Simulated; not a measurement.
# Ag2ErIn, PBE: a self-consistent calculation at fixed positions

Program: an electronic-structure code (development build), plane waves with its own PAW datasets. The cell is strained, with displaced atoms. It was generated, and needn't be a real material.

## Input

Lengths are in Å, energies in eV and positions fractional. Keys for the starting density, mixing and convergence are left out.

```yaml
crystal:
  lattice:
    - [-0.072414, 3.368968, 3.3705]
    - [3.437394, -0.043003, 3.341089]
    - [3.462105, 3.364268, -0.067714]
  atoms:
    - { symbol: Ag, position: [0.261396, 0.22405, 0.296993] }
    - { symbol: Ag, position: [0.770332, 0.802229, 0.758079] }
    - { symbol: Er, position: [0.973982, 0.00656, 0.019643] }
    - { symbol: In, position: [0.473199, 0.55307, 0.437481] }
kpoints:
  mp_grid: { grid: [5, 5, 5], shift: [0.0, 0.0, 0.5] }
magnetization:
  spin_polarized: true
scf:
  occupations: { method: methfessel_paxton, width: 0.0158 }
hamiltonian:
  pseudopotentials: { kind: paw }
  xc: pbe
basis:
  ecutwfc: 420
```

## Result

- Free energy: -32866.6294 eV per cell, -8216.6573 eV per atom (its zero depends on the PAW datasets)
- Energy extrapolated to zero smearing: -32866.6293 eV per cell
- Valence electrons: 73
- k-points at the start of the run: 63
- Spin: collinear
- Total spin moment of the cell: about 2.6 μB

Electrons near each atom are the smooth valence density's integral over a sphere (radii in Å: Ag 1.40, Er 1.40, In 1.40). The spheres may overlap, only waves up to 11 Å⁻¹ are summed, and the values aren't ionic charges. The spin moments are the program's own, from other spheres that don't overlap.

| Atom | Electrons | Spin moment, μB |
|---|---|---|
| Ag 1 | 18.24 | 0.00 |
| Ag 2 | 18.24 | 0.00 |
| Er 3 | 20.06 | 2.58 |
| In 4 | 11.63 | 0.00 |

Long-wave Fourier components of the smooth valence density, as its integral over the cell times exp(-iG·r), in electrons:

| h k l | d, Å | Re | Im |
|---|---|---|---|
| 1 0 0 | 3.989 | 8.30 | 1.11 |
| 0 0 1 | 3.983 | 4.56 | -5.03 |
| 0 1 0 | 3.945 | 15.2 | 1.75 |
| 1 1 1 | 3.879 | 3.56 | -0.53 |
| 0 1 1 | 3.485 | -2.60 | 4.91 |
| 1 1 0 | 3.389 | -2.23 | 5.32 |
| 1 0 1 | 3.388 | -3.63 | 12.4 |
| 1 0 -1 | 2.465 | 39.0 | 3.70 |
| 1 -1 0 | 2.446 | 38.1 | 5.10 |
| 1 1 2 | 2.412 | 35.0 | -8.53 |
| 0 1 -1 | 2.410 | 36.0 | -1.21 |
| 1 2 1 | 2.396 | 35.4 | -9.24 |
| 2 1 1 | 2.382 | 35.6 | -4.66 |
| 1 -1 -1 | 2.113 | 6.94 | 3.20 |

This state isn't known to be the ground state. An open f shell has many self-consistent states, and a run often ends in a higher one.
